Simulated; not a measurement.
# Sm3NIn, PBE: a self-consistent calculation at fixed positions

Program: an electronic-structure code (development build), plane waves with its own PAW datasets. The cell matches entry 1533892 of the Crystallography Open Database, at 1.023 times its volume per atom.

## Input

Lengths are in Å, energies in eV and positions fractional. Keys for the starting density, mixing and convergence are left out.

```yaml
crystal:
  lattice:
    - [4.945399, 0.0, 0.0]
    - [0.0, 4.945399, 0.0]
    - [0.0, 0.0, 4.945399]
  atoms:
    - { symbol: Sm, position: [0.5, 0.5, 0.0] }
    - { symbol: Sm, position: [0.0, 0.5, 0.5] }
    - { symbol: Sm, position: [0.5, 0.0, 0.5] }
    - { symbol: "N", position: [0.5, 0.5, 0.5] }
    - { symbol: In, position: [0.0, 0.0, 0.0] }
kpoints:
  mp_grid: { grid: [4, 4, 4], shift: [0.5, 0.5, 0.5] }
magnetization:
  spin_polarized: false
scf:
  occupations: { method: fermi_dirac }
  lower_state_search: "off"
hamiltonian:
  pseudopotentials: { kind: paw }
  xc: pbe
basis:
  ecutwfc: 420
```

## Result

- Free energy: -30706.4439 eV per cell, -6141.2888 eV per atom (its zero depends on the PAW datasets)
- Energy extrapolated to zero smearing: -30705.3366 eV per cell
- Valence electrons: 66
- k-points at the start of the run: 4
- Spin: not polarised

Electrons near each atom are the smooth valence density's integral over a sphere (radii in Å: Sm 1.40, N 1.02, In 1.40). The spheres may overlap, only waves up to 11 Å⁻¹ are summed, and the values aren't ionic charges.

| Atom | Electrons |
|---|---|
| Sm 1 | 13.75 |
| Sm 2 | 13.75 |
| Sm 3 | 13.75 |
| N 4 | 4.80 |
| In 5 | 11.50 |

Long-wave Fourier components of the smooth valence density, as its integral over the cell times exp(-iG·r), in electrons:

| h k l | d, Å | Re | Im |
|---|---|---|---|
| 0 0 1 | 4.945 | -6.27 | 0.00 |
| 0 1 0 | 4.945 | -6.27 | 0.00 |
| 1 0 0 | 4.945 | -6.27 | 0.00 |
| 0 1 1 | 3.497 | 2.57 | 0.00 |
| 0 1 -1 | 3.497 | 2.57 | 0.00 |
| 1 0 1 | 3.497 | 2.57 | 0.00 |
| 1 0 -1 | 3.497 | 2.57 | 0.00 |
| 1 1 0 | 3.497 | 2.57 | 0.00 |
| 1 -1 0 | 3.497 | 2.57 | 0.00 |
| 1 1 1 | 2.855 | 28.5 | 0.00 |
| 1 1 -1 | 2.855 | 28.5 | 0.00 |
| 1 -1 1 | 2.855 | 28.5 | 0.00 |
| 1 -1 -1 | 2.855 | 28.5 | 0.00 |
| 0 0 2 | 2.473 | 30.0 | 0.00 |

This state isn't known to be the ground state.
